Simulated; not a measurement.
# SmSnAg2Se4, PBE: a self-consistent calculation at fixed positions

Program: an electronic-structure code (development build), plane waves with its own PAW datasets. The cell is a known structure type with other elements put in, at an estimated volume. It was generated, and needn't be a real material.

## Input

Lengths are in Å, energies in eV and positions fractional. Keys for the starting density, mixing and convergence are left out.

```yaml
crystal:
  lattice:
    - [-3.499867, 3.688746, 4.100984]
    - [3.499867, -3.688746, 4.100984]
    - [3.499867, 3.688746, -4.100984]
  atoms:
    - { symbol: Sm, position: [0.0, 0.0, 0.0] }
    - { symbol: Sn, position: [0.5, 0.5, 0.0] }
    - { symbol: Ag, position: [0.69269, 0.19269, 0.5] }
    - { symbol: Ag, position: [0.30731, 0.80731, 0.5] }
    - { symbol: Se, position: [0.52386, 0.53313, 0.40103] }
    - { symbol: Se, position: [0.1321, 0.12283, 0.59897] }
    - { symbol: Se, position: [0.47614, 0.87717, 0.00927] }
    - { symbol: Se, position: [0.8679, 0.46687, 0.99073] }
kpoints:
  mp_grid: { grid: [4, 4, 4], shift: [0.5, 0.5, 0.5] }
magnetization:
  spin_polarized: false
scf:
  occupations: { method: fermi_dirac, width: 0.0477 }
  lower_state_search: "off"
hamiltonian:
  pseudopotentials: { kind: paw }
  xc: pbe
basis:
  ecutwfc: 420
```

## Result

- Free energy: -51325.6039 eV per cell, -6415.7005 eV per atom (its zero depends on the PAW datasets)
- Energy extrapolated to zero smearing: -51325.3878 eV per cell
- Valence electrons: 132
- k-points at the start of the run: 17
- Spin: not polarised

Electrons near each atom are the smooth valence density's integral over a sphere (radii in Å: Sm 1.40, Sn 1.40, Ag 1.40, Se 1.40). The spheres may overlap, only waves up to 11 Å⁻¹ are summed, and the values aren't ionic charges.

| Atom | Electrons |
|---|---|
| Sm 1 | 13.57 |
| Sn 2 | 12.46 |
| Ag 3 | 18.07 |
| Ag 4 | 18.07 |
| Se 5 | 15.11 |
| Se 6 | 15.11 |
| Se 7 | 15.11 |
| Se 8 | 15.11 |

Long-wave Fourier components of the smooth valence density, as its integral over the cell times exp(-iG·r), in electrons:

| h k l | d, Å | Re | Im |
|---|---|---|---|
| 0 1 -1 | 5.485 | -19.3 | 0.00 |
| 1 0 0 | 5.485 | -19.3 | 0.00 |
| 0 1 0 | 5.324 | 5.55 | 0.00 |
| 1 0 -1 | 5.324 | 5.55 | 0.00 |
| 1 -1 0 | 5.078 | -4.01 | 0.00 |
| 0 0 1 | 5.078 | -4.01 | 0.00 |
| 1 1 -1 | 4.101 | -30.1 | 0.00 |
| 1 -1 1 | 3.689 | 10.3 | 0.00 |
| 1 -1 -1 | 3.500 | 6.57 | 0.00 |
| 0 2 -1 | 3.190 | 35.1 | 34.1 |
| 1 1 0 | 3.190 | 35.1 | -34.1 |
| 1 1 -2 | 3.190 | 35.1 | -34.1 |
| 2 0 -1 | 3.190 | 35.1 | 34.1 |
| 0 1 -2 | 3.032 | 14.1 | 23.5 |

A later search on this cell and these settings reached a state 16 meV per atom lower, so the state above isn't the ground state.
